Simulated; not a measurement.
# SeClK3, PBE: a self-consistent calculation at fixed positions

Program: an electronic-structure code (development build), plane waves with its own PAW datasets. The cell is a known structure type with other elements put in, then strained and with its atoms displaced. It was generated, and needn't be a real material.

## Input

Lengths are in Å, energies in eV and positions fractional. Keys for the starting density, mixing and convergence are left out.

```yaml
crystal:
  lattice:
    - [5.207938, 0.204496, -0.036611]
    - [0.204496, 5.139478, -0.252515]
    - [-0.036611, -0.252515, 5.124002]
  atoms:
    - { symbol: Se, position: [0.003518, 0.994117, 0.989714] }
    - { symbol: Cl, position: [0.495001, 0.497922, 0.502066] }
    - { symbol: K, position: [0.509082, 0.010053, 0.988959] }
    - { symbol: K, position: [0.000488, 0.484229, 0.997495] }
    - { symbol: K, position: [0.98996, 0.994247, 0.507112] }
kpoints:
  mp_grid: { grid: [4, 4, 4], shift: [0.5, 0.5, 0.5] }
magnetization:
  spin_polarized: false
scf:
  occupations: { method: fermi_dirac }
  lower_state_search: "off"
hamiltonian:
  pseudopotentials: { kind: paw }
  xc: pbe
basis:
  ecutwfc: 420
```

## Result

- Free energy: -11164.2070 eV per cell, -2232.8414 eV per atom (its zero depends on the PAW datasets)
- Energy extrapolated to zero smearing: -11164.2070 eV per cell
- Valence electrons: 50
- k-points at the start of the run: 32
- Spin: not polarised

Electrons near each atom are the smooth valence density's integral over a sphere (radii in Å: Se 1.40, Cl 1.28, K 1.40). The spheres may overlap, only waves up to 11 Å⁻¹ are summed, and the values aren't ionic charges.

| Atom | Electrons |
|---|---|
| Se 1 | 15.57 |
| Cl 2 | 6.18 |
| K 3 | 8.07 |
| K 4 | 8.10 |
| K 5 | 8.11 |

Long-wave Fourier components of the smooth valence density, as its integral over the cell times exp(-iG·r), in electrons:

| h k l | d, Å | Re | Im |
|---|---|---|---|
| 1 0 0 | 5.196 | 15.7 | 0.32 |
| 0 1 0 | 5.109 | 15.6 | -0.43 |
| 0 0 1 | 5.105 | 15.6 | 1.90 |
| 0 1 -1 | 3.801 | 11.4 | -2.01 |
| 1 1 0 | 3.794 | 11.5 | 1.15 |
| 1 0 -1 | 3.657 | 11.2 | -0.88 |
| 1 0 1 | 3.626 | 11.1 | 0.49 |
| 1 -1 0 | 3.509 | 10.8 | 0.06 |
| 0 1 1 | 3.447 | 10.7 | 0.65 |
| 1 1 -1 | 3.166 | -8.20 | -0.96 |
| 1 -1 1 | 2.978 | -7.65 | 0.18 |
| 1 1 1 | 2.937 | -7.51 | 0.17 |
| 1 -1 -1 | 2.812 | -7.04 | -0.87 |
| 2 0 0 | 2.598 | 25.7 | -0.20 |

This state isn't known to be the ground state.
